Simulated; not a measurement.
# Tl3Sm, PBEsol: a self-consistent calculation at fixed positions

Program: an electronic-structure code (development build), plane waves with its own PAW datasets. The cell is a known structure type with other elements put in, then strained and with its atoms displaced. It was generated, and needn't be a real material.

## Input

Lengths are in Å, energies in eV and positions fractional. Keys for the starting density, mixing and convergence are left out.

```yaml
crystal:
  lattice:
    - [4.87214, -0.060818, 0.095846]
    - [-0.060818, 4.848265, 0.055941]
    - [0.095846, 0.055941, 4.651338]
  atoms:
    - { symbol: Tl, position: [0.989441, 0.495876, 0.490957] }
    - { symbol: Tl, position: [0.4833, 0.991292, 0.510882] }
    - { symbol: Tl, position: [0.486285, 0.504027, 0.997798] }
    - { symbol: Sm, position: [0.998358, 0.998763, 0.004741] }
kpoints:
  mp_grid: { grid: [4, 4, 4], shift: [0.5, 0.5, 0.5] }
magnetization:
  spin_polarized: false
scf:
  occupations: { method: fermi_dirac }
  lower_state_search: "off"
hamiltonian:
  pseudopotentials: { kind: paw }
  xc: pbesol
basis:
  ecutwfc: 420
```

## Result

- Free energy: -42028.6920 eV per cell, -10507.1730 eV per atom (its zero depends on the PAW datasets)
- Energy extrapolated to zero smearing: -42028.2667 eV per cell
- Valence electrons: 55
- k-points at the start of the run: 32
- Spin: not polarised

Electrons near each atom are the smooth valence density's integral over a sphere (radii in Å: Tl 1.40, Sm 1.40). The spheres may overlap, only waves up to 11 Å⁻¹ are summed, and the values aren't ionic charges.

| Atom | Electrons |
|---|---|
| Tl 1 | 11.32 |
| Tl 2 | 11.32 |
| Tl 3 | 11.30 |
| Sm 4 | 13.68 |

Long-wave Fourier components of the smooth valence density, as its integral over the cell times exp(-iG·r), in electrons:

| h k l | d, Å | Re | Im |
|---|---|---|---|
| 1 0 0 | 4.868 | 2.31 | -1.12 |
| 0 1 0 | 4.846 | 2.22 | 0.63 |
| 0 0 1 | 4.647 | 2.19 | -0.11 |
| 1 -1 0 | 3.479 | 1.80 | 0.18 |
| 1 0 1 | 3.432 | 1.90 | -1.67 |
| 0 1 1 | 3.396 | 1.76 | 0.64 |
| 1 1 0 | 3.391 | 1.91 | -1.32 |
| 0 1 -1 | 3.314 | 1.80 | -0.52 |
| 1 0 -1 | 3.295 | 1.64 | 1.06 |
| 1 -1 1 | 2.801 | 27.0 | 1.08 |
| 1 1 1 | 2.800 | 27.0 | 1.91 |
| 1 -1 -1 | 2.770 | 26.7 | 1.51 |
| 1 1 -1 | 2.682 | 25.5 | 2.22 |
| 2 0 0 | 2.434 | 22.5 | 2.84 |

This state isn't known to be the ground state.
